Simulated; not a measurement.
# Yb4H7, r2SCAN: a self-consistent calculation at fixed positions

Program: an electronic-structure code (development build), plane waves with its own PAW datasets. The cell is a crystal's, with a point defect. It was generated, and needn't be a real material.

## Input

Lengths are in Å, energies in eV and positions fractional. Keys for the starting density, mixing and convergence are left out.

```yaml
crystal:
  lattice:
    - [6.997231, 0.00852, -0.022231]
    - [0.007396, 5.953674, -0.054865]
    - [-0.011705, -0.033278, 3.638491]
  atoms:
    - { symbol: Yb, position: [0.01098, 0.243963, 0.236516] }
    - { symbol: Yb, position: [0.991465, 0.761249, 0.737623] }
    - { symbol: Yb, position: [0.507282, 0.262433, 0.743318] }
    - { symbol: Yb, position: [0.490324, 0.738923, 0.250564] }
    - { symbol: H, position: [0.431846, 0.238228, 0.263884] }
    - { symbol: H, position: [0.926076, 0.254672, 0.751169] }
    - { symbol: H, position: [0.072783, 0.734422, 0.245349] }
    - { symbol: H, position: [0.742057, 0.006727, 0.242454] }
    - { symbol: H, position: [0.250176, 0.997219, 0.75304] }
    - { symbol: H, position: [0.245245, 0.49795, 0.755547] }
    - { symbol: H, position: [0.756752, 0.505415, 0.262458] }
kpoints:
  mp_grid: { grid: [3, 3, 5], shift: [0.0, 0.5, 0.5] }
magnetization:
  spin_polarized: false
scf:
  occupations: { method: fermi_dirac }
  lower_state_search: standard
hamiltonian:
  pseudopotentials: { kind: paw }
  xc: r2scan
total_charge: 1
basis:
  ecutwfc: 500
```

## Result

- Free energy: -55348.6898 eV per cell, -5031.6991 eV per atom (its zero depends on the PAW datasets)
- Energy extrapolated to zero smearing: -55348.5032 eV per cell
- Valence electrons: 102
- k-points at the start of the run: 23
- Spin: not polarised

Electrons near each atom are the smooth valence density's integral over a sphere (radii in Å: Yb 1.40, H 0.66). The spheres may overlap, only waves up to 11 Å⁻¹ are summed, and the values aren't ionic charges.

| Atom | Electrons |
|---|---|
| Yb 1 | 22.03 |
| Yb 2 | 22.04 |
| Yb 3 | 22.07 |
| Yb 4 | 21.90 |
| H 5 | 0.75 |
| H 6 | 0.74 |
| H 7 | 0.74 |
| H 8 | 0.61 |
| H 9 | 0.62 |
| H 10 | 0.62 |
| H 11 | 0.62 |

Long-wave Fourier components of the smooth valence density, as its integral over the cell times exp(-iG·r), in electrons:

| h k l | d, Å | Re | Im |
|---|---|---|---|
| 1 0 0 | 6.997 | 0.88 | -1.10 |
| 0 1 0 | 5.953 | -0.90 | -1.05 |
| 1 1 0 | 4.539 | 4.95 | 0.90 |
| 1 -1 0 | 4.529 | 4.63 | -0.84 |
| 0 0 1 | 3.638 | -0.72 | -0.88 |
| 2 0 0 | 3.499 | 69.1 | 0.63 |
| 1 0 -1 | 3.236 | 2.76 | -1.08 |
| 1 0 1 | 3.219 | -0.80 | 0.59 |
| 0 1 -1 | 3.130 | -0.81 | -2.39 |
| 0 1 1 | 3.079 | 1.00 | -1.59 |
| 2 1 0 | 3.019 | -6.24 | -0.50 |
| 2 -1 0 | 3.013 | 4.88 | 0.54 |
| 0 2 0 | 2.977 | -64.5 | 1.03 |
| 1 1 -1 | 2.864 | 61.2 | -4.32 |

This state isn't known to be the ground state.
